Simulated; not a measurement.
# Rb2Pa2F12, PBE: a self-consistent calculation at fixed positions

Program: an electronic-structure code (development build), plane waves with its own PAW datasets. The cell matches entry 1008938 of the Crystallography Open Database, at 1.014 times its volume per atom.

## Input

Lengths are in Å, energies in eV and positions fractional. Keys for the starting density, mixing and convergence are left out.

```yaml
crystal:
  lattice:
    - [4.042957, 6.040599, 0.0]
    - [4.042957, -6.040599, 0.0]
    - [0.0, 0.0, -5.88819]
  atoms:
    - { symbol: Rb, position: [0.25, 0.75, 0.5468] }
    - { symbol: Rb, position: [0.75, 0.25, 0.4532] }
    - { symbol: Pa, position: [0.5, 0.0, 0.0] }
    - { symbol: Pa, position: [0.0, 0.5, 0.0] }
    - { symbol: F, position: [0.4294, 0.5706, 0.8541] }
    - { symbol: F, position: [0.0706, 0.9294, 0.8541] }
    - { symbol: F, position: [0.5706, 0.4294, 0.1459] }
    - { symbol: F, position: [0.9294, 0.0706, 0.1459] }
    - { symbol: F, position: [0.6855, 0.9263, 0.7524] }
    - { symbol: F, position: [0.8145, 0.5737, 0.7524] }
    - { symbol: F, position: [0.9263, 0.6855, 0.2476] }
    - { symbol: F, position: [0.5737, 0.8145, 0.2476] }
    - { symbol: F, position: [0.3145, 0.0737, 0.2476] }
    - { symbol: F, position: [0.1855, 0.4263, 0.2476] }
    - { symbol: F, position: [0.0737, 0.3145, 0.7524] }
    - { symbol: F, position: [0.4263, 0.1855, 0.7524] }
kpoints:
  mp_grid: { grid: [3, 3, 3], shift: [0.5, 0.5, 0.0] }
magnetization:
  spin_polarized: false
scf:
  occupations: { method: fermi_dirac }
  lower_state_search: "off"
hamiltonian:
  pseudopotentials: { kind: paw }
  xc: pbe
basis:
  ecutwfc: 420
```

## Result

- Free energy: -43538.7877 eV per cell, -2721.1742 eV per atom (its zero depends on the PAW datasets)
- Energy extrapolated to zero smearing: -43538.7277 eV per cell
- Valence electrons: 128
- k-points at the start of the run: 8
- Spin: not polarised

Electrons near each atom are the smooth valence density's integral over a sphere (radii in Å: Rb 1.40, Pa 1.40, F 0.96). The spheres may overlap, only waves up to 11 Å⁻¹ are summed, and the values aren't ionic charges.

| Atom | Electrons |
|---|---|
| Rb 1 | 7.50 |
| Rb 2 | 7.50 |
| Pa 3 | 9.63 |
| Pa 4 | 9.63 |
| F 5 | 6.53 |
| F 6 | 6.53 |
| F 7 | 6.53 |
| F 8 | 6.53 |
| F 9 | 6.63 |
| F 10 | 6.63 |
| F 11 | 6.63 |
| F 12 | 6.63 |
| F 13 | 6.63 |
| F 14 | 6.63 |
| F 15 | 6.63 |
| F 16 | 6.63 |

Long-wave Fourier components of the smooth valence density, as the integral over the cell of the density times exp(-iG·r), in electrons:

| h k l | d, Å | Re | Im |
|---|---|---|---|
| 1 -1 0 | 6.041 | -12.4 | 0.00 |
| 0 0 1 | 5.888 | 22.2 | 0.00 |
| 0 1 1 | 4.429 | -0.32 | 0.00 |
| 0 1 -1 | 4.429 | 0.32 | 0.00 |
| 1 0 1 | 4.429 | 0.32 | 0.00 |
| 1 0 -1 | 4.429 | -0.32 | 0.00 |
| 1 -1 1 | 4.216 | 6.45 | 0.00 |
| 1 -1 -1 | 4.216 | 6.45 | 0.00 |
| 1 1 0 | 4.043 | -15.4 | 0.00 |
| 0 2 0 | 3.360 | 14.4 | 0.00 |
| 2 0 0 | 3.360 | 14.4 | 0.00 |
| 1 1 1 | 3.333 | -6.61 | 0.00 |
| 1 1 -1 | 3.333 | -6.61 | 0.00 |
| 1 -2 1 | 3.074 | 3.12 | 0.00 |

This state isn't known to be the ground state.
